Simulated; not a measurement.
# Pr3SnN, a composed functional: a self-consistent calculation at fixed positions

Program: an electronic-structure code (development build), plane waves with its own PAW datasets. The cell is a known structure type with other elements put in, at an estimated volume. It was generated, and needn't be a real material.

## Input

Lengths are in Å, energies in eV and positions fractional. Keys for the starting density, mixing and convergence are left out.

```yaml
crystal:
  lattice:
    - [5.059933, 0.0, 0.0]
    - [0.0, 5.059933, 0.0]
    - [0.0, 0.0, 5.059933]
  atoms:
    - { symbol: Pr, position: [0.5, 0.5, 0.0] }
    - { symbol: Pr, position: [0.0, 0.5, 0.5] }
    - { symbol: Pr, position: [0.5, 0.0, 0.5] }
    - { symbol: Sn, position: [0.0, 0.0, 0.0] }
    - { symbol: "N", position: [0.5, 0.5, 0.5] }
kpoints:
  mp_grid: { grid: [2, 2, 2], shift: [0, 0, 0] }
magnetization:
  spin_polarized: false
scf:
  occupations: { method: gaussian, width: 0.0697 }
hamiltonian:
  pseudopotentials: { kind: paw }
  xc: { preset: r2scan0, exx: 0.174 }
basis:
  ecutwfc: 500
```

## Result

The hybrid ran on the mesh above. Its free energy and density were then corrected to a 4×4×4 mesh, by adding the change that an r2SCAN run showed between the two meshes.

- Free energy: -27266.9128 eV per cell, -5453.3826 eV per atom (its zero depends on the PAW datasets)
- Valence electrons: 58
- k-points at the start of the run: 4
- Spin: not polarised

Electrons near each atom are the smooth valence density's integral over a sphere (radii in Å: Pr 1.40, Sn 1.40, N 1.02). The spheres may overlap, only waves up to 11 Å⁻¹ are summed, and the values aren't ionic charges.

| Atom | Electrons |
|---|---|
| Pr 1 | 10.40 |
| Pr 2 | 10.40 |
| Pr 3 | 10.40 |
| Sn 4 | 12.29 |
| N 5 | 4.84 |

Long-wave Fourier components of the smooth valence density, as its integral over the cell times exp(-iG·r), in electrons:

| h k l | d, Å | Re | Im |
|---|---|---|---|
| 0 0 1 | 5.060 | -2.39 | 0.00 |
| 0 1 0 | 5.060 | -2.39 | 0.00 |
| 1 0 0 | 5.060 | -2.39 | 0.00 |
| 0 1 1 | 3.578 | 6.54 | 0.00 |
| 0 1 -1 | 3.578 | 6.54 | 0.00 |
| 1 0 1 | 3.578 | 6.54 | 0.00 |
| 1 0 -1 | 3.578 | 6.54 | 0.00 |
| 1 1 0 | 3.578 | 6.54 | 0.00 |
| 1 -1 0 | 3.578 | 6.54 | 0.00 |
| 1 1 1 | 2.921 | 20.5 | 0.00 |
| 1 1 -1 | 2.921 | 20.5 | 0.00 |
| 1 -1 1 | 2.921 | 20.5 | 0.00 |
| 1 -1 -1 | 2.921 | 20.5 | 0.00 |
| 0 0 2 | 2.530 | 22.4 | 0.00 |

A later search on this cell and these settings reached a state 135 meV per atom lower, so the state above isn't the ground state.
